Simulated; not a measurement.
# AsTi2I4, PBE: a self-consistent calculation at fixed positions

Program: an electronic-structure code (development build), plane waves with its own PAW datasets. The cell is a known structure type with other elements put in, then strained and with its atoms displaced. It was generated, and needn't be a real material.

## Input

Lengths are in Å, energies in eV and positions fractional. Keys for the starting density, mixing and convergence are left out.

```yaml
crystal:
  lattice:
    - [6.034811, 0.006405, 0.016299]
    - [0.006405, 5.991058, -0.003853]
    - [0.016446, -0.003888, 6.075304]
  atoms:
    - { symbol: As, position: [0.987394, 0.008613, 0.000859] }
    - { symbol: Ti, position: [0.003552, 0.495862, 0.508447] }
    - { symbol: Ti, position: [0.482303, 0.02623, 0.571846] }
    - { symbol: I, position: [0.249764, 0.229362, 0.299319] }
    - { symbol: I, position: [0.27673, 0.740307, 0.720582] }
    - { symbol: I, position: [0.784716, 0.746799, 0.284724] }
    - { symbol: I, position: [0.768549, 0.272527, 0.722464] }
kpoints:
  mp_grid: { grid: [3, 3, 3], shift: [0.0, 0.0, 0.0] }
magnetization:
  spin_polarized: false
scf:
  occupations: { method: fermi_dirac }
  lower_state_search: "off"
hamiltonian:
  pseudopotentials: { kind: paw }
  xc: pbe
basis:
  ecutwfc: 420
```

## Result

- Free energy: -39902.7419 eV per cell, -5700.3917 eV per atom (its zero depends on the PAW datasets)
- Energy extrapolated to zero smearing: -39902.5766 eV per cell
- Valence electrons: 107
- k-points at the start of the run: 14
- Spin: not polarised

Electrons near each atom are the smooth valence density's integral over a sphere (radii in Å: As 1.40, Ti 1.40, I 1.40). The spheres may overlap, only waves up to 11 Å⁻¹ are summed, and the values aren't ionic charges.

| Atom | Electrons |
|---|---|
| As 1 | 14.02 |
| Ti 2 | 11.46 |
| Ti 3 | 11.34 |
| I 4 | 15.28 |
| I 5 | 15.35 |
| I 6 | 15.24 |
| I 7 | 15.39 |

Long-wave Fourier components of the smooth valence density, as its integral over the cell times exp(-iG·r), in electrons:

| h k l | d, Å | Re | Im |
|---|---|---|---|
| 0 0 1 | 6.075 | -19.2 | 5.60 |
| 1 0 0 | 6.035 | 15.8 | -0.56 |
| 0 1 0 | 5.991 | 11.8 | -2.45 |
| 1 0 1 | 4.293 | 11.0 | -3.47 |
| 1 0 -1 | 4.270 | 10.2 | 10.3 |
| 0 1 -1 | 4.269 | 12.2 | 2.36 |
| 0 1 1 | 4.263 | 14.1 | 1.41 |
| 1 1 0 | 4.256 | -6.25 | -3.07 |
| 1 -1 0 | 4.247 | -6.02 | -2.55 |
| 1 1 1 | 3.491 | 33.0 | 40.1 |
| 1 -1 1 | 3.489 | 19.0 | -43.7 |
| 1 1 -1 | 3.481 | 23.7 | -38.6 |
| 1 -1 -1 | 3.473 | 29.5 | 51.0 |
| 0 0 2 | 3.038 | -14.4 | -3.72 |

This state isn't known to be the ground state.
